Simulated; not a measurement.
# Ta2Se4, PBE: a self-consistent calculation at fixed positions

Program: an electronic-structure code (development build), plane waves with its own PAW datasets. The cell is strained, with displaced atoms. It was generated, and needn't be a real material.

## Input

Lengths are in Å, energies in eV and positions fractional. Keys for the starting density, mixing and convergence are left out.

```yaml
crystal:
  lattice:
    - [3.459671, -0.001679, -0.025533]
    - [-1.73129, 2.993911, 0.035424]
    - [-0.094612, 0.096945, 12.649362]
  atoms:
    - { symbol: Ta, position: [0.025274, 0.025693, 0.249238] }
    - { symbol: Ta, position: [0.00746, 0.013186, 0.751584] }
    - { symbol: Se, position: [0.342215, 0.683264, 0.115198] }
    - { symbol: Se, position: [0.641853, 0.317598, 0.623286] }
    - { symbol: Se, position: [0.355489, 0.672405, 0.377141] }
    - { symbol: Se, position: [0.643742, 0.28537, 0.881413] }
kpoints:
  mp_grid: { grid: [6, 6, 2], shift: [0.5, 0.0, 0.0] }
magnetization:
  spin_polarized: false
scf:
  occupations: { method: gaussian, width: 0.0127 }
  lower_state_search: "off"
hamiltonian:
  pseudopotentials: { kind: paw }
  xc: pbe
basis:
  ecutwfc: 420
```

## Result

- Free energy: -41745.4447 eV per cell, -6957.5741 eV per atom (its zero depends on the PAW datasets)
- Energy extrapolated to zero smearing: -41745.4442 eV per cell
- Valence electrons: 90
- k-points at the start of the run: 36
- Spin: not polarised

Electrons near each atom are the smooth valence density's integral over a sphere (radii in Å: Ta 1.40, Se 1.40). The spheres may overlap, only waves up to 11 Å⁻¹ are summed, and the values aren't ionic charges.

| Atom | Electrons |
|---|---|
| Ta 1 | 11.28 |
| Ta 2 | 11.31 |
| Se 3 | 15.12 |
| Se 4 | 15.19 |
| Se 5 | 15.19 |
| Se 6 | 15.18 |

Long-wave Fourier components of the smooth valence density, as its integral over the cell times exp(-iG·r), in electrons:

| h k l | d, Å | Re | Im |
|---|---|---|---|
| 0 0 1 | 12.647 | 1.01 | 0.28 |
| 0 0 2 | 6.324 | -18.1 | 0.16 |
| 0 0 3 | 4.216 | 1.92 | -0.56 |
| 0 0 4 | 3.162 | -30.7 | -0.97 |
| 1 -1 0 | 2.996 | -9.05 | 1.15 |
| 1 0 0 | 2.994 | -13.3 | -2.01 |
| 0 1 0 | 2.993 | -3.49 | -2.58 |
| 1 -1 -1 | 2.929 | -27.6 | 1.52 |
| 0 1 1 | 2.922 | 28.4 | 1.61 |
| 1 0 -1 | 2.917 | 24.4 | 0.20 |
| 1 0 1 | 2.910 | -23.7 | -1.09 |
| 0 1 -1 | 2.902 | -24.6 | -1.94 |
| 1 -1 1 | 2.902 | 22.2 | -0.58 |
| 1 -1 -2 | 2.729 | -10.9 | 0.68 |

This state isn't known to be the ground state.
